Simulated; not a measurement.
# SbLuPd, r2SCAN: a self-consistent calculation at fixed positions

Program: an electronic-structure code (development build), plane waves with its own PAW datasets. The cell is a known structure type with other elements put in, at an estimated volume. It was generated, and needn't be a real material.

## Input

Lengths are in Å, energies in eV and positions fractional. Keys for the starting density, mixing and convergence are left out.

```yaml
crystal:
  lattice:
    - [0.0, 3.14762379, 3.14762379]
    - [3.14762379, 0.0, 3.14762379]
    - [3.14762379, 3.14762379, 0.0]
  atoms:
    - { symbol: Sb, position: [0.0, 0.0, 0.0] }
    - { symbol: Lu, position: [0.5, 0.5, 0.5] }
    - { symbol: Pd, position: [0.25, 0.25, 0.25] }
kpoints:
  mp_grid: { grid: [5, 5, 5], shift: [0.0, 0.0, 0.0] }
magnetization:
  spin_polarized: false
scf:
  occupations: { method: cold, width: 0.0612 }
  lower_state_search: "off"
hamiltonian:
  pseudopotentials: { kind: paw }
  xc: r2scan
basis:
  ecutwfc: 500
```

## Result

- Free energy: -28231.9096 eV per cell, -9410.6365 eV per atom (its zero depends on the PAW datasets)
- Energy extrapolated to zero smearing: -28231.9096 eV per cell
- Valence electrons: 58
- k-points at the start of the run: 10
- Spin: not polarised

Electrons near each atom are the smooth valence density's integral over a sphere (radii in Å: Sb 1.40, Lu 1.40, Pd 1.40). The spheres may overlap, only waves up to 11 Å⁻¹ are summed, and the values aren't ionic charges.

| Atom | Electrons |
|---|---|
| Sb 1 | 13.39 |
| Lu 2 | 23.06 |
| Pd 3 | 17.71 |

Long-wave Fourier components of the smooth valence density, as its integral over the cell times exp(-iG·r), in electrons:

| h k l | d, Å | Re | Im |
|---|---|---|---|
| 0 0 1 | 3.635 | -8.71 | -13.4 |
| 0 1 0 | 3.635 | -8.71 | -13.4 |
| 1 0 0 | 3.635 | -8.71 | -13.4 |
| 1 1 1 | 3.635 | -8.71 | 13.4 |
| 0 1 1 | 3.148 | 14.8 | 0.00 |
| 1 0 1 | 3.148 | 14.8 | 0.00 |
| 1 1 0 | 3.148 | 14.8 | 0.00 |
| 1 2 1 | 2.226 | 29.0 | 0.00 |
| 2 1 1 | 2.226 | 29.0 | 0.00 |
| 0 1 -1 | 2.226 | 29.0 | 0.00 |
| 1 0 -1 | 2.226 | 29.0 | 0.00 |
| 1 1 2 | 2.226 | 29.0 | 0.00 |
| 1 -1 0 | 2.226 | 29.0 | 0.00 |
| 0 1 2 | 1.898 | -6.43 | 6.70 |

This state isn't known to be the ground state.
